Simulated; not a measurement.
# Ni4HCd, PBE: a self-consistent calculation at fixed positions

Program: an electronic-structure code (development build), plane waves with its own PAW datasets. The cell is a known structure type with other elements put in, at an estimated volume. It was generated, and needn't be a real material.

## Input

Lengths are in Å, energies in eV and positions fractional. Keys for the starting density, mixing and convergence are left out.

```yaml
crystal:
  lattice:
    - [0.0, 3.17089275, 3.17089275]
    - [3.17089275, 0.0, 3.17089275]
    - [3.17089275, 3.17089275, 0.0]
  atoms:
    - { symbol: Ni, position: [0.62567, 0.62567, 0.62567] }
    - { symbol: Ni, position: [0.12299, 0.62567, 0.62567] }
    - { symbol: Ni, position: [0.62567, 0.62567, 0.12299] }
    - { symbol: Ni, position: [0.62567, 0.12299, 0.62567] }
    - { symbol: H, position: [0.25, 0.25, 0.25] }
    - { symbol: Cd, position: [0.0, 0.0, 0.0] }
kpoints:
  mp_grid: { grid: [5, 5, 5], shift: [0.0, 0.0, 0.0] }
magnetization:
  spin_polarized: false
scf:
  occupations: { method: fermi_dirac }
hamiltonian:
  pseudopotentials: { kind: paw }
  xc: pbe
total_charge: 1
basis:
  ecutwfc: 420
```

## Result

- Free energy: -31642.1233 eV per cell, -5273.6872 eV per atom (its zero depends on the PAW datasets)
- Energy extrapolated to zero smearing: -31642.0141 eV per cell
- Valence electrons: 92
- k-points at the start of the run: 10
- Spin: not polarised

Electrons near each atom are the smooth valence density's integral over a sphere (radii in Å: Ni 1.38, H 0.66, Cd 1.40). The spheres may overlap, only waves up to 11 Å⁻¹ are summed, and the values aren't ionic charges.

| Atom | Electrons |
|---|---|
| Ni 1 | 18.14 |
| Ni 2 | 18.14 |
| Ni 3 | 18.14 |
| Ni 4 | 18.14 |
| H 5 | 0.38 |
| Cd 6 | 19.07 |

Long-wave Fourier components of the smooth valence density, as its integral over the cell times exp(-iG·r), in electrons:

| h k l | d, Å | Re | Im |
|---|---|---|---|
| 0 0 1 | 3.661 | -5.49 | 20.4 |
| 0 1 0 | 3.661 | -5.49 | 20.4 |
| 1 0 0 | 3.661 | -5.49 | 20.4 |
| 1 1 1 | 3.661 | -5.49 | -20.4 |
| 0 1 1 | 3.171 | 12.8 | 0.00 |
| 1 0 1 | 3.171 | 12.8 | 0.00 |
| 1 1 0 | 3.171 | 12.8 | 0.00 |
| 0 1 -1 | 2.242 | 10.9 | 0.00 |
| 1 0 -1 | 2.242 | 10.9 | 0.00 |
| 1 1 2 | 2.242 | 10.9 | 0.00 |
| 1 2 1 | 2.242 | 10.9 | 0.00 |
| 1 -1 0 | 2.242 | 10.9 | 0.00 |
| 2 1 1 | 2.242 | 10.9 | 0.00 |
| 0 1 2 | 1.912 | 22.9 | 14.4 |

This state isn't known to be the ground state.
